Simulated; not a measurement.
# Nb6Ga2, r2SCAN with spin-orbit coupling: a self-consistent calculation at fixed positions

Program: an electronic-structure code (development build), plane waves with its own PAW datasets. The cell is a known structure type with other elements put in, at an estimated volume. It was generated, and needn't be a real material.

## Input

Lengths are in Å, energies in eV and positions fractional. Keys for the starting density, mixing and convergence are left out.

```yaml
crystal:
  lattice:
    - [5.069606, 0.0, 0.0]
    - [0.0, 5.069606, 0.0]
    - [0.0, 0.0, 5.069606]
  atoms:
    - { symbol: Nb, position: [0.25, 0.0, 0.5] }
    - { symbol: Nb, position: [0.5, 0.75, 0.0] }
    - { symbol: Nb, position: [0.75, 0.0, 0.5] }
    - { symbol: Nb, position: [0.5, 0.25, 0.0] }
    - { symbol: Nb, position: [0.0, 0.5, 0.75] }
    - { symbol: Nb, position: [0.0, 0.5, 0.25] }
    - { symbol: Ga, position: [0.0, 0.0, 0.0] }
    - { symbol: Ga, position: [0.5, 0.5, 0.5] }
kpoints:
  mp_grid: { grid: [4, 4, 4], shift: [0.5, 0.5, 0.5] }
magnetization:
  noncollinear: true
  spin_orbit: true
scf:
  occupations: { method: fermi_dirac }
hamiltonian:
  pseudopotentials: { kind: paw_fr }
  xc: r2scan
basis:
  ecutwfc: 500
```

## Result

- Free energy: -34926.9370 eV per cell, -4365.8671 eV per atom (its zero depends on the PAW datasets)
- Energy extrapolated to zero smearing: -34926.7770 eV per cell
- Valence electrons: 104
- k-points at the start of the run: 4
- Spin: spinor wavefunctions, with every site's spin moment under 0.01 μB

Electrons near each atom are the smooth valence density's integral over a sphere (radii in Å: Nb 1.40, Ga 1.40). The spheres may overlap, only waves up to 11 Å⁻¹ are summed, and the values aren't ionic charges.

| Atom | Electrons |
|---|---|
| Nb 1 | 11.58 |
| Nb 2 | 11.58 |
| Nb 3 | 11.58 |
| Nb 4 | 11.58 |
| Nb 5 | 11.58 |
| Nb 6 | 11.58 |
| Ga 7 | 12.53 |
| Ga 8 | 12.53 |

Long-wave Fourier components of the smooth valence density, as its integral over the cell times exp(-iG·r), in electrons:

| h k l | d, Å | Re | Im |
|---|---|---|---|
| 0 1 1 | 3.585 | 3.68 | 0.00 |
| 0 1 -1 | 3.585 | 3.68 | 0.00 |
| 1 0 1 | 3.585 | 3.68 | 0.00 |
| 1 0 -1 | 3.585 | 3.68 | 0.00 |
| 1 1 0 | 3.585 | 3.68 | 0.00 |
| 1 -1 0 | 3.585 | 3.68 | 0.00 |
| 0 0 2 | 2.535 | 27.5 | 0.00 |
| 0 2 0 | 2.535 | 27.5 | 0.00 |
| 2 0 0 | 2.535 | 27.5 | 0.00 |
| 0 1 2 | 2.267 | 18.4 | 0.00 |
| 0 1 -2 | 2.267 | 18.4 | 0.00 |
| 0 2 1 | 2.267 | -18.4 | 0.00 |
| 0 2 -1 | 2.267 | -18.4 | 0.00 |
| 1 0 2 | 2.267 | -18.4 | 0.00 |

This state isn't known to be the ground state.
